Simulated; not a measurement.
# H9Cs3Zn3, a composed functional: a self-consistent calculation at fixed positions

Program: an electronic-structure code (development build), plane waves with its own PAW datasets. The cell is a known structure type with other elements put in, at an estimated volume. It was generated, and needn't be a real material.

## Input

Lengths are in Å, energies in eV and positions fractional. Keys for the starting density, mixing and convergence are left out.

```yaml
crystal:
  lattice:
    - [3.093154, 5.357497, 0.0]
    - [-3.093154, 5.357497, 0.0]
    - [-3.093154, 1.785829, 7.379139]
  atoms:
    - { symbol: H, position: [0.6976, 0.0188, 0.6788] }
    - { symbol: H, position: [0.2836, 0.0188, 0.6788] }
    - { symbol: H, position: [0.6976, 0.6048, 0.6788] }
    - { symbol: H, position: [0.7164, 0.9812, 0.3212] }
    - { symbol: H, position: [0.3024, 0.9812, 0.3212] }
    - { symbol: H, position: [0.3024, 0.3952, 0.3212] }
    - { symbol: H, position: [0.5, 0.5, 0.0] }
    - { symbol: H, position: [0.0, 0.5, 0.0] }
    - { symbol: H, position: [0.5, 0.0, 0.0] }
    - { symbol: Cs, position: [0.0, 0.0, 0.0] }
    - { symbol: Cs, position: [0.2111, 0.5778, 0.6333] }
    - { symbol: Cs, position: [0.7889, 0.4222, 0.3667] }
    - { symbol: Zn, position: [0.5, 0.0, 0.5] }
    - { symbol: Zn, position: [0.376, 0.248, 0.128] }
    - { symbol: Zn, position: [0.624, 0.752, 0.872] }
kpoints:
  mp_grid: { grid: [4, 4, 3], shift: [0.0, 0.5, 0.0] }
magnetization:
  spin_polarized: false
scf:
  occupations: { method: fermi_dirac }
  lower_state_search: "off"
hamiltonian:
  pseudopotentials: { kind: paw }
  xc: { exchange: { rpbe: 0.15, pbe: 0.85 }, correlation: pbesol }
basis:
  ecutwfc: 420
```

## Result

- Free energy: -27168.3607 eV per cell, -1811.2240 eV per atom (its zero depends on the PAW datasets)
- Energy extrapolated to zero smearing: -27168.3466 eV per cell
- Valence electrons: 72
- k-points at the start of the run: 16
- Spin: not polarised

Electrons near each atom are the smooth valence density's integral over a sphere (radii in Å: H 0.66, Cs 1.40, Zn 1.40). The spheres may overlap, only waves up to 11 Å⁻¹ are summed, and the values aren't ionic charges.

| Atom | Electrons |
|---|---|
| H 1 | 0.62 |
| H 2 | 0.62 |
| H 3 | 0.62 |
| H 4 | 0.62 |
| H 5 | 0.62 |
| H 6 | 0.62 |
| H 7 | 0.60 |
| H 8 | 0.60 |
| H 9 | 0.60 |
| Cs 10 | 6.71 |
| Cs 11 | 6.72 |
| Cs 12 | 6.72 |
| Zn 13 | 11.14 |
| Zn 14 | 11.01 |
| Zn 15 | 11.01 |

Long-wave Fourier components of the smooth valence density, as its integral over the cell times exp(-iG·r), in electrons:

| h k l | d, Å | Re | Im |
|---|---|---|---|
| 0 0 1 | 7.379 | 2.19 | 0.00 |
| 0 1 1 | 5.207 | -18.9 | 0.00 |
| 1 0 0 | 5.207 | -18.9 | 0.00 |
| 1 1 0 | 5.207 | -18.9 | 0.00 |
| 0 1 0 | 4.822 | 7.48 | 0.00 |
| 1 0 -1 | 4.822 | 7.48 | 0.00 |
| 1 1 1 | 4.822 | 7.48 | 0.00 |
| 0 1 2 | 3.849 | -1.58 | 0.00 |
| 1 0 1 | 3.849 | -1.58 | 0.00 |
| 1 1 -1 | 3.849 | -1.58 | 0.00 |
| 0 0 2 | 3.690 | 11.2 | 0.00 |
| 0 1 -1 | 3.413 | 13.9 | 0.00 |
| 1 0 -2 | 3.413 | 13.8 | 0.00 |
| 1 1 2 | 3.413 | 13.8 | 0.00 |

This state isn't known to be the ground state.
